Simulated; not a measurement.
# Ba4Yb2Re2O11, a composed functional: a self-consistent calculation at fixed positions

Program: an electronic-structure code (development build), plane waves with its own PAW datasets. The cell is a crystal's, with a point defect. It was generated, and needn't be a real material.

## Input

Lengths are in Å, energies in eV and positions fractional. Keys for the starting density, mixing and convergence are left out.

```yaml
crystal:
  lattice:
    - [-4.1933, 0.001824, 4.18493]
    - [4.185338, -0.007278, 4.176968]
    - [-0.009102, 8.354572, -0.005454]
  atoms:
    - { symbol: Ba, position: [0.998021, 0.508684, 0.243175] }
    - { symbol: Ba, position: [0.496577, 0.981484, 0.741492] }
    - { symbol: Ba, position: [0.004342, 0.495939, 0.753818] }
    - { symbol: Ba, position: [0.498776, 0.002605, 0.247464] }
    - { symbol: Yb, position: [0.987128, 0.999223, 0.503592], spin: 1.0 }
    - { symbol: Yb, position: [0.503722, 0.499814, 0.004306], spin: 1.0 }
    - { symbol: Re, position: [0.004466, 0.010704, 0.003118], spin: 2.0 }
    - { symbol: Re, position: [0.500484, 0.497288, 0.497605], spin: 2.0 }
    - { symbol: O, position: [0.251462, 0.758557, 0.498356] }
    - { symbol: O, position: [0.748404, 0.263676, 6.6e-05] }
    - { symbol: O, position: [0.018076, 0.994447, 0.242666] }
    - { symbol: O, position: [0.492165, 0.498561, 0.741976] }
    - { symbol: O, position: [0.24191, 0.760781, 0.995544] }
    - { symbol: O, position: [0.757463, 0.250791, 0.507213] }
    - { symbol: O, position: [0.501743, 0.499626, 0.251181] }
    - { symbol: O, position: [0.24892, 0.264388, 0.004358] }
    - { symbol: O, position: [0.74878, 0.749694, 0.492971] }
    - { symbol: O, position: [0.261022, 0.23766, 0.501121] }
    - { symbol: O, position: [0.746745, 0.74945, 0.992271] }
kpoints:
  mp_grid: { grid: [3, 3, 2], shift: [0.0, 0.5, 0.5] }
magnetization:
  spin_polarized: true
scf:
  occupations: { method: gaussian, width: 0.0181 }
hamiltonian:
  pseudopotentials: { kind: paw }
  xc: { exchange: { b88: 0.16, rpw86: 0.84 }, correlation: pbe }
basis:
  ecutwfc: 420
```

## Result

- Free energy: -79905.5449 eV per cell, -4205.5550 eV per atom (its zero depends on the PAW datasets)
- Energy extrapolated to zero smearing: -79905.5438 eV per cell
- Valence electrons: 184
- k-points at the start of the run: 9
- Spin: collinear
- Total spin moment of the cell: about 4.0 μB

Electrons near each atom are the smooth valence density's integral over a sphere (radii in Å: Ba 1.40, Yb 1.40, Re 1.40, O 0.95). The spheres may overlap, only waves up to 11 Å⁻¹ are summed, and the values aren't ionic charges. The spin moments are the program's own, from other spheres that don't overlap.

| Atom | Electrons | Spin moment, μB |
|---|---|---|
| Ba 1 | 7.37 | 0.01 |
| Ba 2 | 7.38 | 0.03 |
| Ba 3 | 7.37 | 0.03 |
| Ba 4 | 7.37 | 0.01 |
| Yb 5 | 22.65 | -0.45 |
| Yb 6 | 22.80 | -0.62 |
| Re 7 | 13.56 | 1.14 |
| Re 8 | 13.60 | 0.94 |
| O 9 | 5.68 | 0.05 |
| O 10 | 5.71 | 0.05 |
| O 11 | 5.69 | 0.17 |
| O 12 | 5.68 | 0.08 |
| O 13 | 5.68 | 0.08 |
| O 14 | 5.71 | 0.03 |
| O 15 | 5.71 | 0.03 |
| O 16 | 5.71 | 0.06 |
| O 17 | 5.71 | 0.02 |
| O 18 | 5.67 | 0.05 |
| O 19 | 5.68 | 0.05 |

Long-wave Fourier components of the smooth valence density, as its integral over the cell times exp(-iG·r), in electrons:

| h k l | d, Å | Re | Im |
|---|---|---|---|
| 0 0 1 | 8.355 | 0.21 | -6.15 |
| 1 0 0 | 5.924 | -5.82 | 0.73 |
| 0 1 0 | 5.913 | -5.64 | 0.15 |
| 1 0 1 | 4.834 | -16.1 | -5.93 |
| 0 1 -1 | 4.832 | -18.8 | 3.86 |
| 1 0 -1 | 4.831 | -15.6 | 3.00 |
| 0 1 1 | 4.821 | -19.0 | -5.24 |
| 1 -1 0 | 4.189 | 53.3 | -0.42 |
| 1 1 0 | 4.181 | 53.2 | -1.14 |
| 0 0 2 | 4.177 | 64.0 | -3.28 |
| 1 -1 1 | 3.748 | -2.21 | -6.90 |
| 1 -1 -1 | 3.742 | 2.21 | 4.66 |
| 1 1 -1 | 3.741 | -0.25 | 2.45 |
| 1 1 1 | 3.737 | 0.03 | -7.51 |

This state isn't known to be the ground state.
